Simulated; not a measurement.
# SbO2Eu2, B3LYP: a self-consistent calculation at fixed positions

Program: an electronic-structure code (development build), plane waves with its own PAW datasets. The cell is a known structure type with other elements put in, then strained and with its atoms displaced. It was generated, and needn't be a real material.

## Input

Lengths are in Å, energies in eV and positions fractional. Keys for the starting density, mixing and convergence are left out.

```yaml
crystal:
  lattice:
    - [0.01458, 3.91714, -0.037924]
    - [3.988128, 0.01458, 0.007057]
    - [1.989308, 2.030597, -6.695693]
  atoms:
    - { symbol: Sb, position: [0.978939, 0.014536, 0.011247], spin: 0.0 }
    - { symbol: O, position: [0.239403, 0.757563, 0.492481], spin: 0.0 }
    - { symbol: O, position: [0.723374, 0.301829, 0.504604], spin: 0.0 }
    - { symbol: Eu, position: [0.37661, 0.348513, 0.320623], spin: 7.0 }
    - { symbol: Eu, position: [0.657814, 0.630356, 0.694333], spin: -7.0 }
kpoints:
  mp_grid: { grid: [3, 3, 2], shift: [0, 0, 0] }
magnetization:
  spin_polarized: true
scf:
  occupations: { method: fermi_dirac }
hamiltonian:
  pseudopotentials: { kind: paw }
  xc: b3lyp
basis:
  ecutwfc: 420
```

## Result

The hybrid ran on the mesh above. Its free energy and density were then corrected to a 5×5×3 mesh, by adding the change that a BLYP run showed between the two meshes.

- Free energy: -25204.4103 eV per cell, -5040.8821 eV per atom (its zero depends on the PAW datasets)
- Valence electrons: 61
- k-points at the start of the run: 10
- Spin: collinear
- Total spin moment of the cell: about -0.1 μB

Electrons near each atom are the smooth valence density's integral over a sphere (radii in Å: Sb 1.40, O 0.95, Eu 1.40). The spheres may overlap, only waves up to 11 Å⁻¹ are summed, and the values aren't ionic charges. The spin moments are the program's own, from other spheres that don't overlap.

| Atom | Electrons | Spin moment, μB |
|---|---|---|
| Sb 1 | 13.13 | -0.01 |
| O 2 | 5.74 | 0.00 |
| O 3 | 5.78 | 0.01 |
| Eu 4 | 14.77 | 5.90 |
| Eu 5 | 14.77 | -5.96 |

Long-wave Fourier components of the smooth valence density, as its integral over the cell times exp(-iG·r), in electrons:

| h k l | d, Å | Re | Im |
|---|---|---|---|
| 0 0 1 | 6.679 | -9.73 | -0.51 |
| 0 1 0 | 3.825 | -5.28 | -1.65 |
| 0 1 1 | 3.817 | 1.56 | -2.30 |
| 1 0 1 | 3.778 | 0.18 | 2.34 |
| 1 0 0 | 3.739 | -4.36 | 2.90 |
| 0 0 2 | 3.340 | 4.59 | 0.22 |
| 0 1 -1 | 2.976 | 27.8 | 1.68 |
| 1 0 2 | 2.970 | 27.6 | -3.82 |
| 0 1 2 | 2.965 | 25.5 | -2.23 |
| 1 0 -1 | 2.913 | 27.1 | 0.78 |
| 1 1 1 | 2.805 | 17.3 | -1.29 |
| 1 -1 0 | 2.784 | 17.6 | -3.80 |
| 1 1 2 | 2.596 | 6.69 | 0.09 |
| 1 -1 1 | 2.585 | 9.13 | 5.13 |

This state isn't known to be the ground state.
